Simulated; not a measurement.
# Hg2La2Cs2Se6, PBEsol with spin-orbit coupling: a self-consistent calculation at fixed positions

Program: an electronic-structure code (development build), plane waves with its own PAW datasets. The cell matches entry 4313796 of the Crystallography Open Database, at 0.976 times its volume per atom.

## Input

Lengths are in Å, energies in eV and positions fractional. Keys for the starting density, mixing and convergence are left out.

```yaml
crystal:
  lattice:
    - [4.364524, 0.0, 0.0]
    - [2.182262, -7.800191, 0.0]
    - [0.0, 0.0, -11.312729]
  atoms:
    - { symbol: Hg, position: [0.45581, 0.08838, 0.75] }
    - { symbol: Hg, position: [0.54419, 0.91162, 0.25] }
    - { symbol: La, position: [0.0, 0.0, 0.0] }
    - { symbol: La, position: [0.0, 0.0, 0.5] }
    - { symbol: Cs, position: [0.74254, 0.51492, 0.75] }
    - { symbol: Cs, position: [0.25746, 0.48508, 0.25] }
    - { symbol: Se, position: [0.37349, 0.25302, 0.9474] }
    - { symbol: Se, position: [0.62651, 0.74698, 0.4474] }
    - { symbol: Se, position: [0.62651, 0.74698, 0.0526] }
    - { symbol: Se, position: [0.37349, 0.25302, 0.5526] }
    - { symbol: Se, position: [0.06187, 0.87626, 0.75] }
    - { symbol: Se, position: [0.93813, 0.12374, 0.25] }
kpoints:
  mp_grid: { grid: [4, 3, 2], shift: [0.5, 0.5, 0.0] }
magnetization:
  noncollinear: true
  spin_orbit: true
scf:
  occupations: { method: fermi_dirac }
hamiltonian:
  pseudopotentials: { kind: paw_fr }
  xc: pbesol
basis:
  ecutwfc: 420
```

## Result

- Free energy: -83490.5342 eV per cell, -6957.5445 eV per atom (its zero depends on the PAW datasets)
- Energy extrapolated to zero smearing: -83490.5341 eV per cell
- Valence electrons: 176
- k-points at the start of the run: 12
- Spin: spinor wavefunctions, with every site's spin moment under 0.01 μB

Electrons near each atom are the smooth valence density's integral over a sphere (radii in Å: Hg 1.40, La 1.40, Cs 1.40, Se 1.40). The spheres may overlap, only waves up to 11 Å⁻¹ are summed, and the values aren't ionic charges.

| Atom | Electrons |
|---|---|
| Hg 1 | 18.68 |
| Hg 2 | 18.68 |
| La 3 | 8.18 |
| La 4 | 8.18 |
| Cs 5 | 6.69 |
| Cs 6 | 6.69 |
| Se 7 | 15.05 |
| Se 8 | 15.05 |
| Se 9 | 15.05 |
| Se 10 | 15.05 |
| Se 11 | 15.06 |
| Se 12 | 15.06 |

Long-wave Fourier components of the smooth valence density, as its integral over the cell times exp(-iG·r), in electrons:

| h k l | d, Å | Re | Im |
|---|---|---|---|
| 0 1 0 | 7.800 | 55.2 | 0.00 |
| 0 1 1 | 6.422 | 16.0 | 0.00 |
| 0 1 -1 | 6.422 | -16.0 | 0.00 |
| 0 0 2 | 5.656 | -14.7 | 0.00 |
| 0 1 2 | 4.579 | -23.0 | 0.00 |
| 0 1 -2 | 4.579 | -23.0 | 0.00 |
| 1 0 0 | 4.203 | -30.2 | 0.00 |
| 1 1 0 | 4.203 | -30.2 | 0.00 |
| 1 0 1 | 3.940 | 20.4 | 0.00 |
| 1 0 -1 | 3.940 | -20.4 | 0.00 |
| 1 1 1 | 3.940 | -20.4 | 0.00 |
| 1 1 -1 | 3.940 | 20.4 | 0.00 |
| 0 2 0 | 3.900 | -16.4 | 0.00 |
| 0 2 1 | 3.687 | 2.13 | 0.00 |

This state isn't known to be the ground state.
